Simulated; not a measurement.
# Na2N4P2, a composed functional: a self-consistent calculation at fixed positions

Program: an electronic-structure code (development build), plane waves with its own PAW datasets. The cell matches entry 1537232 of the Crystallography Open Database, at 0.972 times its volume per atom.

## Input

Lengths are in Å, energies in eV and positions fractional. Keys for the starting density, mixing and convergence are left out.

```yaml
crystal:
  lattice:
    - [-2.46233582, 2.46233582, 3.45472832]
    - [2.46233582, -2.46233582, 3.45472832]
    - [2.46233582, 2.46233582, -3.45472832]
  atoms:
    - { symbol: Na, position: [0.5, 0.5, 0.0] }
    - { symbol: Na, position: [0.25, 0.75, 0.5] }
    - { symbol: "N", position: [0.375, 0.2489, 0.3739] }
    - { symbol: "N", position: [0.7511, 0.125, 0.1261] }
    - { symbol: "N", position: [0.875, 0.0011, 0.6261] }
    - { symbol: "N", position: [0.9989, 0.625, 0.8739] }
    - { symbol: P, position: [0.0, 0.0, 0.0] }
    - { symbol: P, position: [0.75, 0.25, 0.5] }
kpoints:
  mp_grid: { grid: [5, 5, 5], shift: [0.5, 0.5, 0.5] }
magnetization:
  spin_polarized: false
scf:
  occupations: { method: fermi_dirac, width: 0.0106 }
  lower_state_search: "off"
hamiltonian:
  pseudopotentials: { kind: paw }
  xc: { exchange: b88, correlation: lda }
basis:
  ecutwfc: 420
```

## Result

- Free energy: -6118.3217 eV per cell, -764.7902 eV per atom (its zero depends on the PAW datasets)
- Energy extrapolated to zero smearing: -6118.3217 eV per cell
- Valence electrons: 48
- k-points at the start of the run: 18
- Spin: not polarised

Electrons near each atom are the smooth valence density's integral over a sphere (radii in Å: Na 1.40, N 1.02, P 1.39). The spheres may overlap, only waves up to 11 Å⁻¹ are summed, and the values aren't ionic charges.

| Atom | Electrons |
|---|---|
| Na 1 | 8.50 |
| Na 2 | 8.50 |
| N 3 | 5.45 |
| N 4 | 5.45 |
| N 5 | 5.45 |
| N 6 | 5.45 |
| P 7 | 7.93 |
| P 8 | 7.93 |

Long-wave Fourier components of the smooth valence density, as its integral over the cell times exp(-iG·r), in electrons:

| h k l | d, Å | Re | Im |
|---|---|---|---|
| 0 1 0 | 4.010 | -0.62 | 0.62 |
| 0 1 -1 | 4.010 | -0.62 | -0.62 |
| 1 0 0 | 4.010 | -0.62 | -0.62 |
| 1 0 -1 | 4.010 | -0.62 | 0.62 |
| 1 -1 1 | 2.462 | 8.08 | 0.00 |
| 1 -1 -1 | 2.462 | 8.08 | 0.00 |
| 0 2 -1 | 2.453 | 13.9 | -8.42 |
| 1 1 0 | 2.453 | 13.9 | 8.42 |
| 1 1 -2 | 2.453 | 13.9 | 8.42 |
| 2 0 -1 | 2.453 | 13.9 | -8.42 |
| 0 1 1 | 2.098 | -10.8 | -4.06 |
| 0 1 -2 | 2.098 | -4.06 | 10.8 |
| 1 0 1 | 2.098 | -4.06 | 10.8 |
| 1 0 -2 | 2.098 | -10.8 | -4.06 |

This state isn't known to be the ground state.
